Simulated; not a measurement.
# Ni5Eu, PBE: a self-consistent calculation at fixed positions

Program: an electronic-structure code (development build), plane waves with its own PAW datasets. The cell is strained, with displaced atoms. It was generated, and needn't be a real material.

## Input

Lengths are in Å, energies in eV and positions fractional. Keys for the starting density, mixing and convergence are left out.

```yaml
crystal:
  lattice:
    - [2.464257, 4.278373, 0.0022]
    - [-2.47414, 4.284079, 0.001959]
    - [0.000194, 0.001932, 3.974392]
  atoms:
    - { symbol: Ni, position: [0.426207, 0.53819, 0.417523] }
    - { symbol: Ni, position: [0.534312, 0.006741, 0.445071] }
    - { symbol: Ni, position: [0.975156, 0.481971, 0.561749] }
    - { symbol: Eu, position: [0.010672, 0.993769, 0.088874] }
    - { symbol: Ni, position: [0.315794, 0.333707, 0.007295] }
    - { symbol: Ni, position: [0.662324, 0.738406, 0.975247] }
kpoints:
  mp_grid: { grid: [4, 4, 5], shift: [0.5, 0.0, 0.5] }
magnetization:
  spin_polarized: false
scf:
  occupations: { method: fermi_dirac }
  lower_state_search: "off"
hamiltonian:
  pseudopotentials: { kind: paw }
  xc: pbe
basis:
  ecutwfc: 420
```

## Result

- Free energy: -37958.4415 eV per cell, -6326.4069 eV per atom (its zero depends on the PAW datasets)
- Energy extrapolated to zero smearing: -37957.9293 eV per cell
- Valence electrons: 107
- k-points at the start of the run: 40
- Spin: not polarised

Electrons near each atom are the smooth valence density's integral over a sphere (radii in Å: Ni 1.38, Eu 1.40). The spheres may overlap, only waves up to 11 Å⁻¹ are summed, and the values aren't ionic charges.

| Atom | Electrons |
|---|---|
| Ni 1 | 17.89 |
| Ni 2 | 18.01 |
| Ni 3 | 17.85 |
| Eu 4 | 14.93 |
| Ni 5 | 18.02 |
| Ni 6 | 17.98 |

Long-wave Fourier components of the smooth valence density, as its integral over the cell times exp(-iG·r), in electrons:

| h k l | d, Å | Re | Im |
|---|---|---|---|
| 0 1 0 | 4.282 | -11.5 | 3.84 |
| 1 1 0 | 4.281 | -24.2 | 6.41 |
| 1 0 0 | 4.274 | -15.7 | -3.03 |
| 0 0 1 | 3.974 | -1.24 | -11.6 |
| 1 1 1 | 2.914 | 7.63 | -12.9 |
| 0 1 1 | 2.914 | 10.8 | -6.83 |
| 0 1 -1 | 2.913 | 11.7 | 9.03 |
| 1 1 -1 | 2.911 | -3.53 | 13.6 |
| 1 0 1 | 2.911 | 0.57 | 8.70 |
| 1 0 -1 | 2.909 | 11.5 | -10.5 |
| 1 2 0 | 2.474 | 15.2 | 0.36 |
| 1 -1 0 | 2.469 | 15.8 | 15.6 |
| 2 1 0 | 2.469 | 21.2 | -21.2 |
| 0 2 0 | 2.141 | 21.6 | 4.95 |

This state isn't known to be the ground state.
